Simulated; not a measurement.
# Cd4Sn8, PBE: a self-consistent calculation at fixed positions

Program: an electronic-structure code (development build), plane waves with its own PAW datasets. The cell is a known structure type with other elements put in, then strained and with its atoms displaced. It was generated, and needn't be a real material.

## Input

Lengths are in Å, energies in eV and positions fractional. Keys for the starting density, mixing and convergence are left out.

```yaml
crystal:
  lattice:
    - [0.062251, 5.756862, 0.040362]
    - [-0.18983, -2.80971, 10.079052]
    - [5.105083, 2.932533, -0.060829]
  atoms:
    - { symbol: Cd, position: [0.09284, 0.225778, 0.979674] }
    - { symbol: Cd, position: [0.885467, 0.749054, 0.995941] }
    - { symbol: Cd, position: [0.093347, 0.246503, 0.569457] }
    - { symbol: Cd, position: [0.365163, 0.754912, 0.555615] }
    - { symbol: Sn, position: [0.376899, 0.827838, 0.042508] }
    - { symbol: Sn, position: [0.580178, 0.139428, 0.023721] }
    - { symbol: Sn, position: [0.888971, 0.690976, 0.467664] }
    - { symbol: Sn, position: [0.661313, 0.330294, 0.516178] }
    - { symbol: Sn, position: [0.807657, 0.998552, 0.347422] }
    - { symbol: Sn, position: [0.172097, 0.993126, 0.661809] }
    - { symbol: Sn, position: [0.43853, 0.504818, 0.161112] }
    - { symbol: Sn, position: [0.121509, 0.501561, 0.813915] }
kpoints:
  mp_grid: { grid: [4, 2, 4], shift: [0.0, 0.0, 0.0] }
magnetization:
  spin_polarized: false
scf:
  occupations: { method: fermi_dirac }
  lower_state_search: "off"
hamiltonian:
  pseudopotentials: { kind: paw }
  xc: pbe
basis:
  ecutwfc: 420
```

## Result

- Free energy: -81207.8239 eV per cell, -6767.3187 eV per atom (its zero depends on the PAW datasets)
- Energy extrapolated to zero smearing: -81207.7100 eV per cell
- Valence electrons: 192
- k-points at the start of the run: 20
- Spin: not polarised

Electrons near each atom are the smooth valence density's integral over a sphere (radii in Å: Cd 1.40, Sn 1.40). The spheres may overlap, only waves up to 11 Å⁻¹ are summed, and the values aren't ionic charges.

| Atom | Electrons |
|---|---|
| Cd 1 | 18.97 |
| Cd 2 | 18.92 |
| Cd 3 | 18.95 |
| Cd 4 | 18.95 |
| Sn 5 | 12.25 |
| Sn 6 | 12.19 |
| Sn 7 | 12.22 |
| Sn 8 | 12.13 |
| Sn 9 | 12.18 |
| Sn 10 | 12.24 |
| Sn 11 | 12.10 |
| Sn 12 | 12.18 |

Long-wave Fourier components of the smooth valence density, as its integral over the cell times exp(-iG·r), in electrons:

| h k l | d, Å | Re | Im |
|---|---|---|---|
| 0 1 0 | 10.095 | 7.27 | 3.69 |
| 0 0 1 | 5.071 | 0.24 | 11.1 |
| 0 2 0 | 5.047 | -45.2 | -4.56 |
| 1 -1 1 | 4.906 | 6.76 | -10.1 |
| 1 0 1 | 4.898 | 26.2 | 20.5 |
| 1 0 0 | 4.848 | 21.6 | -17.3 |
| 1 -1 0 | 4.785 | 7.21 | 15.9 |
| 0 1 -1 | 4.591 | -6.58 | 2.13 |
| 0 1 1 | 4.475 | 7.56 | -1.65 |
| 1 -2 1 | 4.047 | -20.7 | -8.86 |
| 1 1 0 | 4.047 | -1.07 | -9.81 |
| 1 1 1 | 4.034 | -0.87 | 7.22 |
| 1 -2 0 | 3.940 | -23.7 | 13.3 |
| 0 2 -1 | 3.636 | 3.50 | 1.10 |

This state isn't known to be the ground state.
